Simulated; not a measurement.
# TmAs, a composed functional: a self-consistent calculation at fixed positions

Program: an electronic-structure code (development build), plane waves with its own PAW datasets. The cell is a known structure type with other elements put in, at an estimated volume. It was generated, and needn't be a real material.

## Input

Lengths are in Å, energies in eV and positions fractional. Keys for the starting density, mixing and convergence are left out.

```yaml
crystal:
  lattice:
    - [0.0, 2.887006, 2.887006]
    - [2.887006, 0.0, 2.887006]
    - [2.887006, 2.887006, 0.0]
  atoms:
    - { symbol: Tm, position: [0.0, 0.0, 0.0], spin: 2.0 }
    - { symbol: As, position: [0.5, 0.5, 0.5], spin: 0.0 }
kpoints:
  mp_grid: { grid: [3, 3, 3], shift: [0, 0, 0] }
magnetization:
  spin_polarized: true
scf:
  occupations: { method: fermi_dirac, width: 0.1293 }
hamiltonian:
  pseudopotentials: { kind: paw }
  xc:
    exchange: pbe
    correlation: pbe
    exx: { coeff: 0.266, omega: 0.322 }
basis:
  ecutwfc: 420
```

## Result

The hybrid ran on the mesh above. Its free energy and density were then corrected to a 5×5×5 mesh, by adding the change that a PBE run showed between the two meshes.

- Free energy: -17771.1159 eV per cell, -8885.5580 eV per atom (its zero depends on the PAW datasets)
- Valence electrons: 38
- Spin: collinear
- Total spin moment of the cell: about 2.0 μB

Electrons near each atom are the smooth valence density's integral over a sphere (radii in Å: Tm 1.40, As 1.40). The spheres may overlap, only waves up to 11 Å⁻¹ are summed, and the values aren't ionic charges. The spin moments are the program's own, from other spheres that don't overlap.

| Atom | Electrons | Spin moment, μB |
|---|---|---|
| Tm 1 | 20.57 | 2.01 |
| As 2 | 14.21 | -0.05 |

Long-wave Fourier components of the smooth valence density, as its integral over the cell times exp(-iG·r), in electrons:

| h k l | d, Å | Re | Im |
|---|---|---|---|
| 0 0 1 | 3.334 | 5.61 | 0.00 |
| 0 1 0 | 3.334 | 5.61 | 0.00 |
| 1 0 0 | 3.334 | 5.61 | 0.00 |
| 1 1 1 | 3.334 | 5.61 | 0.00 |
| 0 1 1 | 2.887 | 25.0 | 0.00 |
| 1 0 1 | 2.887 | 25.0 | 0.00 |
| 1 1 0 | 2.887 | 25.0 | 0.00 |
| 0 1 -1 | 2.041 | 18.9 | 0.00 |
| 1 0 -1 | 2.041 | 18.9 | 0.00 |
| 1 1 2 | 2.041 | 18.9 | 0.00 |
| 1 2 1 | 2.041 | 18.9 | 0.00 |
| 1 -1 0 | 2.041 | 18.9 | 0.00 |
| 2 1 1 | 2.041 | 18.9 | 0.00 |
| 1 1 -1 | 1.741 | 3.81 | 0.00 |

This state isn't known to be the ground state. An open f shell has many self-consistent states, and a run often ends in a higher one.
